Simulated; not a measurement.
# Ca4Bi2, PBE: a self-consistent calculation at fixed positions

Program: an electronic-structure code (development build), plane waves with its own PAW datasets. The cell is strained, with displaced atoms. It was generated, and needn't be a real material.

## Input

Lengths are in Å, energies in eV and positions fractional. Keys for the starting density, mixing and convergence are left out.

```yaml
crystal:
  lattice:
    - [0.032474, 4.810328, 0.098758]
    - [4.580185, 0.032474, 0.093435]
    - [2.14262, 2.248365, -8.357398]
  atoms:
    - { symbol: Ca, position: [0.509304, 0.995699, 0.992474] }
    - { symbol: Ca, position: [0.985019, 0.490768, 0.004156] }
    - { symbol: Ca, position: [0.313877, 0.336349, 0.338991] }
    - { symbol: Ca, position: [0.652546, 0.666808, 0.660707] }
    - { symbol: Bi, position: [0.129634, 0.117004, 0.719591] }
    - { symbol: Bi, position: [0.879346, 0.852535, 0.28133] }
kpoints:
  mp_grid: { grid: [4, 4, 2], shift: [0.0, 0.0, 0.0] }
magnetization:
  spin_polarized: false
scf:
  occupations: { method: fermi_dirac }
  lower_state_search: "off"
hamiltonian:
  pseudopotentials: { kind: paw }
  xc: pbe
basis:
  ecutwfc: 420
```

## Result

- Free energy: -32064.8822 eV per cell, -5344.1470 eV per atom (its zero depends on the PAW datasets)
- Energy extrapolated to zero smearing: -32064.8567 eV per cell
- Valence electrons: 70
- k-points at the start of the run: 20
- Spin: not polarised

Electrons near each atom are the smooth valence density's integral over a sphere (radii in Å: Ca 1.40, Bi 1.40). The spheres may overlap, only waves up to 11 Å⁻¹ are summed, and the values aren't ionic charges.

| Atom | Electrons |
|---|---|
| Ca 1 | 8.48 |
| Ca 2 | 8.50 |
| Ca 3 | 8.41 |
| Ca 4 | 8.40 |
| Bi 5 | 13.03 |
| Bi 6 | 13.03 |

Long-wave Fourier components of the smooth valence density, as its integral over the cell times exp(-iG·r), in electrons:

| h k l | d, Å | Re | Im |
|---|---|---|---|
| 0 0 1 | 8.443 | 3.25 | 0.20 |
| 1 0 0 | 4.673 | 8.77 | -0.09 |
| 1 0 1 | 4.575 | 5.31 | -0.58 |
| 0 1 0 | 4.462 | 7.34 | 1.27 |
| 0 1 1 | 4.375 | 6.14 | 1.57 |
| 0 0 2 | 4.222 | -11.8 | 0.41 |
| 1 0 -1 | 3.731 | -3.40 | 3.26 |
| 0 1 -1 | 3.622 | -3.52 | -2.42 |
| 1 0 2 | 3.584 | -4.88 | 1.99 |
| 0 1 2 | 3.485 | -4.27 | -0.89 |
| 1 1 1 | 3.336 | 17.6 | 1.45 |
| 1 -1 0 | 3.294 | 17.4 | -0.48 |
| 1 1 0 | 3.165 | -18.1 | -1.31 |
| 1 -1 1 | 3.069 | -20.8 | -0.02 |

This state isn't known to be the ground state.
